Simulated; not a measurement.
# As6N2, PBE with spin-orbit coupling: a self-consistent calculation at fixed positions

Program: an electronic-structure code (development build), plane waves with its own PAW datasets. The cell is a known structure type with other elements put in, at an estimated volume. It was generated, and needn't be a real material.

## Input

Lengths are in Å, energies in eV and positions fractional. Keys for the starting density, mixing and convergence are left out.

```yaml
crystal:
  lattice:
    - [0.0, 4.212567, 0.0]
    - [4.212567, 0.0, 0.0]
    - [2.106283, 2.106283, -9.103696]
  atoms:
    - { symbol: As, position: [0.75, 0.25, 0.5] }
    - { symbol: As, position: [0.25, 0.75, 0.5] }
    - { symbol: "N", position: [0.1195, 0.1195, 0.761] }
    - { symbol: "N", position: [0.8805, 0.8805, 0.239] }
    - { symbol: As, position: [0.5, 0.0, 0.0] }
    - { symbol: As, position: [0.0, 0.5, 0.0] }
    - { symbol: As, position: [0.366, 0.366, 0.268] }
    - { symbol: As, position: [0.634, 0.634, 0.732] }
kpoints:
  mp_grid: { grid: [5, 5, 2], shift: [0.5, 0.5, 0.0] }
magnetization:
  noncollinear: true
  spin_orbit: true
scf:
  occupations: { method: fermi_dirac }
hamiltonian:
  pseudopotentials: { kind: paw_fr }
  xc: pbe
basis:
  ecutwfc: 420
```

## Result

- Free energy: -29893.2179 eV per cell, -3736.6522 eV per atom (its zero depends on the PAW datasets)
- Energy extrapolated to zero smearing: -29893.1315 eV per cell
- Valence electrons: 100
- k-points at the start of the run: 18
- Spin: spinor wavefunctions, with every site's spin moment under 0.01 μB

Electrons near each atom are the smooth valence density's integral over a sphere (radii in Å: As 1.40, N 1.02). The spheres may overlap, only waves up to 11 Å⁻¹ are summed, and the values aren't ionic charges.

| Atom | Electrons |
|---|---|
| As 1 | 13.62 |
| As 2 | 13.62 |
| N 3 | 4.20 |
| N 4 | 4.20 |
| As 5 | 13.53 |
| As 6 | 13.53 |
| As 7 | 13.50 |
| As 8 | 13.50 |

Long-wave Fourier components of the smooth valence density, as its integral over the cell times exp(-iG·r), in electrons:

| h k l | d, Å | Re | Im |
|---|---|---|---|
| 0 0 1 | 9.104 | -2.54 | 0.00 |
| 0 0 2 | 4.552 | 16.8 | 0.00 |
| 0 1 0 | 4.104 | -9.69 | 0.00 |
| 0 1 1 | 4.104 | -9.69 | 0.00 |
| 1 0 0 | 4.104 | -9.69 | 0.00 |
| 1 0 1 | 4.104 | -9.69 | 0.00 |
| 0 1 2 | 3.461 | 13.0 | 0.00 |
| 0 1 -1 | 3.461 | 13.0 | 0.00 |
| 1 0 2 | 3.461 | 13.0 | 0.00 |
| 1 0 -1 | 3.461 | 13.0 | 0.00 |
| 0 0 3 | 3.035 | 5.32 | 0.00 |
| 1 1 1 | 2.979 | -13.2 | 0.00 |
| 1 -1 0 | 2.979 | -13.2 | 0.00 |
| 1 1 0 | 2.831 | -1.68 | 0.00 |

A later search on this cell and these settings reached a state 4.1 meV per atom lower, so the state above isn't the ground state.
